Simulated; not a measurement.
# Mo4Se8Ga, a composed functional: a self-consistent calculation at fixed positions

Program: an electronic-structure code (development build), plane waves with its own PAW datasets. The cell is a slab in vacuum. It was generated, and needn't be a real material.

## Input

Lengths are in Å, energies in eV and positions fractional. Keys for the starting density, mixing and convergence are left out.

```yaml
crystal:
  lattice:
    - [7.232543, 0.0, 0.0]
    - [-3.642713, 6.209056, 0.0]
    - [0.0, 0.0, 14.792956]
  atoms:
    - { symbol: Mo, position: [0.022673, 0.632993, 0.342258] }
    - { symbol: Mo, position: [0.39744, 0.61566, 0.343958] }
    - { symbol: Mo, position: [0.251782, 0.745425, 0.180893] }
    - { symbol: Mo, position: [0.406896, 0.026456, 0.34564] }
    - { symbol: Se, position: [0.622231, 0.94008, 0.247744] }
    - { symbol: Se, position: [0.079146, 0.939173, 0.250806] }
    - { symbol: Se, position: [0.946533, 0.106966, 0.07426] }
    - { symbol: Se, position: [0.088367, 0.394025, 0.244799] }
    - { symbol: Se, position: [0.995272, 0.623983, 0.049525] }
    - { symbol: Se, position: [0.409506, 0.612364, 0.050483] }
    - { symbol: Se, position: [0.597824, 0.428469, 0.268109] }
    - { symbol: Se, position: [0.415561, 0.060753, 0.039073] }
    - { symbol: Ga, position: [0.602205, 0.422775, 0.109039] }
kpoints:
  mp_grid: { grid: [3, 3, 1], shift: [0.5, 0.0, 0.0] }
magnetization:
  spin_polarized: false
scf:
  occupations: { method: fermi_dirac }
  lower_state_search: "off"
hamiltonian:
  pseudopotentials: { kind: paw }
  xc: { exchange: { rpw86: 0.11, b88: 0.89 }, correlation: pbe }
basis:
  ecutwfc: 420
```

## Result

- Free energy: -67549.0241 eV per cell, -5196.0788 eV per atom (its zero depends on the PAW datasets)
- Energy extrapolated to zero smearing: -67548.7947 eV per cell
- Valence electrons: 197
- k-points at the start of the run: 5
- Spin: not polarised

Electrons near each atom are the smooth valence density's integral over a sphere (radii in Å: Mo 1.40, Se 1.40, Ga 1.40). The spheres may overlap, only waves up to 11 Å⁻¹ are summed, and the values aren't ionic charges.

| Atom | Electrons |
|---|---|
| Mo 1 | 12.63 |
| Mo 2 | 12.60 |
| Mo 3 | 12.84 |
| Mo 4 | 12.56 |
| Se 5 | 15.19 |
| Se 6 | 15.16 |
| Se 7 | 14.58 |
| Se 8 | 15.27 |
| Se 9 | 14.89 |
| Se 10 | 14.84 |
| Se 11 | 15.11 |
| Se 12 | 14.80 |
| Ga 13 | 12.05 |

Long-wave Fourier components of the smooth valence density, as the integral over the cell of the density times exp(-iG·r), in electrons:

| h k l | d, Å | Re | Im |
|---|---|---|---|
| 0 0 1 | 14.793 | 51.1 | -137 |
| 0 0 2 | 7.396 | -33.1 | -21.0 |
| 1 -1 0 | 6.261 | -24.3 | -6.88 |
| 1 0 0 | 6.238 | -10.9 | -26.7 |
| 0 1 0 | 6.209 | -9.76 | 22.1 |
| 1 -1 1 | 5.766 | -3.30 | 14.8 |
| 1 -1 -1 | 5.766 | 2.06 | -16.0 |
| 1 0 1 | 5.748 | -16.1 | 3.96 |
| 1 0 -1 | 5.748 | 18.0 | -7.19 |
| 0 1 1 | 5.725 | 14.3 | 5.05 |
| 0 1 -1 | 5.725 | -17.0 | -8.43 |
| 0 0 3 | 4.931 | 48.0 | -3.87 |
| 1 -1 2 | 4.779 | 5.12 | -10.2 |
| 1 -1 -2 | 4.779 | -2.87 | 2.39 |

This state isn't known to be the ground state.
